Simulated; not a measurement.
# Tl4Hg2Hf2S8, r2SCAN: a self-consistent calculation at fixed positions

Program: an electronic-structure code (development build), plane waves with its own PAW datasets. The cell is a known structure type with other elements put in, at an estimated volume. It was generated, and needn't be a real material.

## Input

Lengths are in Å, energies in eV and positions fractional. Keys for the starting density, mixing and convergence are left out.

```yaml
crystal:
  lattice:
    - [0.0, 8.071542, 0.0]
    - [7.589977, -4.035771, 0.0]
    - [2.172541, 0.0, -6.215975]
  atoms:
    - { symbol: Tl, position: [0.62371, 0.49846, 0.76947] }
    - { symbol: Tl, position: [0.12525, 0.50154, 0.73053] }
    - { symbol: Tl, position: [0.37629, 0.50154, 0.23053] }
    - { symbol: Tl, position: [0.87475, 0.49846, 0.26947] }
    - { symbol: Hg, position: [0.62321, 0.0, 0.75] }
    - { symbol: Hg, position: [0.37679, 0.0, 0.25] }
    - { symbol: Hf, position: [0.12089, 0.0, 0.75] }
    - { symbol: Hf, position: [0.87911, 0.0, 0.25] }
    - { symbol: S, position: [0.1977, 0.1916, 0.9972] }
    - { symbol: S, position: [0.0061, 0.8084, 0.5028] }
    - { symbol: S, position: [0.8023, 0.8084, 0.0028] }
    - { symbol: S, position: [0.9939, 0.1916, 0.4972] }
    - { symbol: S, position: [0.4434, 0.2138, 0.5362] }
    - { symbol: S, position: [0.2296, 0.7862, 0.9638] }
    - { symbol: S, position: [0.5566, 0.7862, 0.4638] }
    - { symbol: S, position: [0.7704, 0.2138, 0.0362] }
kpoints:
  mp_grid: { grid: [3, 3, 3], shift: [0.0, 0.5, 0.0] }
magnetization:
  spin_polarized: false
scf:
  occupations: { method: fermi_dirac }
  lower_state_search: "off"
hamiltonian:
  pseudopotentials: { kind: paw }
  xc: r2scan
basis:
  ecutwfc: 500
```

## Result

- Free energy: -112215.9828 eV per cell, -7013.4989 eV per atom (its zero depends on the PAW datasets)
- Energy extrapolated to zero smearing: -112215.9622 eV per cell
- Valence electrons: 192
- k-points at the start of the run: 10
- Spin: not polarised

Electrons near each atom are the smooth valence density's integral over a sphere (radii in Å: Tl 1.40, Hg 1.40, Hf 1.40, S 1.32). The spheres may overlap, only waves up to 11 Å⁻¹ are summed, and the values aren't ionic charges.

| Atom | Electrons |
|---|---|
| Tl 1 | 11.19 |
| Tl 2 | 11.19 |
| Tl 3 | 11.19 |
| Tl 4 | 11.19 |
| Hg 5 | 18.36 |
| Hg 6 | 18.36 |
| Hf 7 | 24.00 |
| Hf 8 | 24.00 |
| S 9 | 5.44 |
| S 10 | 5.44 |
| S 11 | 5.44 |
| S 12 | 5.44 |
| S 13 | 5.33 |
| S 14 | 5.33 |
| S 15 | 5.33 |
| S 16 | 5.33 |

Long-wave Fourier components of the smooth valence density, as its integral over the cell times exp(-iG·r), in electrons:

| h k l | d, Å | Re | Im |
|---|---|---|---|
| 0 1 0 | 7.165 | 50.7 | 0.00 |
| 1 0 0 | 7.033 | 13.6 | 0.00 |
| 1 -1 0 | 7.033 | 13.6 | 0.00 |
| 1 0 1 | 5.084 | 9.85 | 0.00 |
| 1 -1 -1 | 5.084 | -9.85 | 0.00 |
| 1 0 -1 | 4.323 | -9.83 | 0.00 |
| 1 -1 1 | 4.323 | 9.83 | 0.00 |
| 1 1 0 | 4.111 | 8.71 | 0.00 |
| 1 -2 0 | 4.111 | 8.71 | 0.00 |
| 2 -1 0 | 4.036 | -0.22 | 0.00 |
| 1 1 1 | 3.989 | 10.8 | 0.00 |
| 1 -2 -1 | 3.989 | -10.8 | 0.00 |
| 0 2 0 | 3.583 | 76.6 | 0.00 |
| 2 0 0 | 3.516 | 2.77 | 0.00 |

This state isn't known to be the ground state.
